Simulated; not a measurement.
# Se8La4Ru4, a composed functional: a self-consistent calculation at fixed positions

Program: an electronic-structure code (development build), plane waves with its own PAW datasets. The cell is a known structure type with other elements put in, then strained and with its atoms displaced. It was generated, and needn't be a real material.

## Input

Lengths are in Å, energies in eV and positions fractional. Keys for the starting density, mixing and convergence are left out.

```yaml
crystal:
  lattice:
    - [6.725685, 0.078815, -0.078179]
    - [0.087349, 7.504866, -0.030305]
    - [-0.996381, -0.039467, 7.083086]
  atoms:
    - { symbol: Se, position: [0.411342, 0.622254, 0.722085] }
    - { symbol: Se, position: [0.597544, 0.111595, 0.775923] }
    - { symbol: Se, position: [0.591149, 0.387544, 0.276905] }
    - { symbol: Se, position: [0.390322, 0.886987, 0.218011] }
    - { symbol: La, position: [0.818215, 0.046108, 0.200886] }
    - { symbol: La, position: [0.196225, 0.554556, 0.291638] }
    - { symbol: La, position: [0.19984, 0.942477, 0.79572] }
    - { symbol: La, position: [0.806732, 0.462723, 0.705166] }
    - { symbol: Ru, position: [0.424217, 0.158359, 0.455534] }
    - { symbol: Ru, position: [0.570161, 0.66316, 0.049834] }
    - { symbol: Ru, position: [0.580745, 0.837314, 0.546299] }
    - { symbol: Ru, position: [0.412861, 0.337136, 0.957283] }
    - { symbol: Se, position: [0.078344, 0.217998, 0.505378] }
    - { symbol: Se, position: [0.901108, 0.727995, 0.993331] }
    - { symbol: Se, position: [0.918421, 0.780208, 0.505004] }
    - { symbol: Se, position: [0.073976, 0.270438, 0.995188] }
kpoints:
  mp_grid: { grid: [3, 3, 3], shift: [0.5, 0.5, 0.5] }
magnetization:
  spin_polarized: false
scf:
  occupations: { method: fermi_dirac }
  lower_state_search: "off"
hamiltonian:
  pseudopotentials: { kind: paw }
  xc: { exchange: { b88: 0.15, pbe: 0.85 }, correlation: lyp }
basis:
  ecutwfc: 420
```

## Result

- Free energy: -92285.9926 eV per cell, -5767.8745 eV per atom (its zero depends on the PAW datasets)
- Energy extrapolated to zero smearing: -92285.8014 eV per cell
- Valence electrons: 236
- k-points at the start of the run: 14
- Spin: not polarised

Electrons near each atom are the smooth valence density's integral over a sphere (radii in Å: Se 1.40, La 1.40, Ru 1.40). The spheres may overlap, only waves up to 11 Å⁻¹ are summed, and the values aren't ionic charges.

| Atom | Electrons |
|---|---|
| Se 1 | 15.34 |
| Se 2 | 15.27 |
| Se 3 | 15.27 |
| Se 4 | 15.28 |
| La 5 | 8.28 |
| La 6 | 8.26 |
| La 7 | 8.30 |
| La 8 | 8.29 |
| Ru 9 | 15.20 |
| Ru 10 | 15.26 |
| Ru 11 | 15.26 |
| Ru 12 | 15.17 |
| Se 13 | 15.28 |
| Se 14 | 15.37 |
| Se 15 | 15.36 |
| Se 16 | 15.33 |

Long-wave Fourier components of the smooth valence density, as its integral over the cell times exp(-iG·r), in electrons:

| h k l | d, Å | Re | Im |
|---|---|---|---|
| 0 1 0 | 7.503 | 2.67 | 2.58 |
| 0 0 1 | 7.071 | 0.68 | 1.68 |
| 1 0 0 | 6.648 | -35.5 | 0.16 |
| 1 0 -1 | 5.255 | 1.97 | -1.38 |
| 0 1 -1 | 5.166 | -19.6 | -0.98 |
| 0 1 1 | 5.126 | -21.8 | 0.55 |
| 1 1 0 | 5.031 | -17.4 | -2.93 |
| 1 -1 0 | 4.923 | 21.4 | 0.97 |
| 1 0 1 | 4.516 | -2.40 | 0.33 |
| 1 1 -1 | 4.351 | 13.1 | 2.38 |
| 1 -1 -1 | 4.258 | 16.4 | 2.19 |
| 1 1 1 | 3.886 | 6.10 | -4.62 |
| 1 -1 1 | 3.852 | 5.30 | 1.31 |
| 0 2 0 | 3.752 | -43.1 | -1.24 |

This state isn't known to be the ground state.
